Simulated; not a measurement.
# Tb2LiO6Ag3, PBE: a self-consistent calculation at fixed positions

Program: an electronic-structure code (development build), plane waves with its own PAW datasets. The cell is a known structure type with other elements put in, then strained and with its atoms displaced. It was generated, and needn't be a real material.

## Input

Lengths are in Å, energies in eV and positions fractional. Keys for the starting density, mixing and convergence are left out.

```yaml
crystal:
  lattice:
    - [2.938143, 4.917043, -0.00416]
    - [2.827391, -4.853053, 0.009454]
    - [1.956295, 0.031079, -6.648909]
  atoms:
    - { symbol: Tb, position: [0.33065, 0.638862, 0.01327] }
    - { symbol: Tb, position: [0.696503, 0.366403, 0.021814] }
    - { symbol: Li, position: [0.023363, 0.022922, 0.990214] }
    - { symbol: O, position: [0.397586, 0.388108, 0.81085] }
    - { symbol: O, position: [0.580072, 0.591562, 0.208718] }
    - { symbol: O, position: [0.750564, 0.09249, 0.807289] }
    - { symbol: O, position: [0.973721, 0.300994, 0.176543] }
    - { symbol: O, position: [0.232286, 0.926104, 0.14934] }
    - { symbol: O, position: [0.05402, 0.750278, 0.838895] }
    - { symbol: Ag, position: [0.810412, 0.174054, 0.503986] }
    - { symbol: Ag, position: [0.159695, 0.839361, 0.496024] }
    - { symbol: Ag, position: [0.516752, 0.471104, 0.520922] }
kpoints:
  mp_grid: { grid: [4, 4, 3], shift: [0.5, 0.0, 0.5] }
magnetization:
  spin_polarized: false
scf:
  occupations: { method: fermi_dirac }
  lower_state_search: "off"
hamiltonian:
  pseudopotentials: { kind: paw }
  xc: pbe
basis:
  ecutwfc: 420
```

## Result

- Free energy: -46261.1979 eV per cell, -3855.0998 eV per atom (its zero depends on the PAW datasets)
- Energy extrapolated to zero smearing: -46260.5232 eV per cell
- Valence electrons: 134
- k-points at the start of the run: 24
- Spin: not polarised

Electrons near each atom are the smooth valence density's integral over a sphere (radii in Å: Tb 1.40, Li 1.40, O 0.95, Ag 1.40). The spheres may overlap, only waves up to 11 Å⁻¹ are summed, and the values aren't ionic charges.

| Atom | Electrons |
|---|---|
| Tb 1 | 17.20 |
| Tb 2 | 17.05 |
| Li 3 | 3.23 |
| O 4 | 5.63 |
| O 5 | 5.63 |
| O 6 | 5.54 |
| O 7 | 5.69 |
| O 8 | 5.53 |
| O 9 | 5.57 |
| Ag 10 | 18.02 |
| Ag 11 | 17.83 |
| Ag 12 | 18.18 |

Long-wave Fourier components of the smooth valence density, as its integral over the cell times exp(-iG·r), in electrons:

| h k l | d, Å | Re | Im |
|---|---|---|---|
| 0 0 1 | 6.651 | -1.20 | -0.96 |
| 1 -1 0 | 4.884 | -10.7 | -6.91 |
| 1 0 0 | 4.857 | -9.33 | 2.17 |
| 0 1 0 | 4.771 | -18.2 | -4.33 |
| 1 0 1 | 4.489 | -7.44 | -5.77 |
| 0 1 1 | 4.414 | -13.8 | 6.51 |
| 1 -1 1 | 3.942 | -7.90 | 7.80 |
| 1 -1 -1 | 3.931 | -8.41 | 2.78 |
| 1 0 -1 | 3.527 | -3.53 | -3.34 |
| 0 1 -1 | 3.498 | -16.1 | 1.08 |
| 0 0 2 | 3.325 | 48.7 | -8.67 |
| 1 0 2 | 3.130 | -6.54 | 5.87 |
| 0 1 2 | 3.102 | -13.4 | 5.55 |
| 1 1 1 | 2.854 | -31.5 | -4.44 |

This state isn't known to be the ground state.
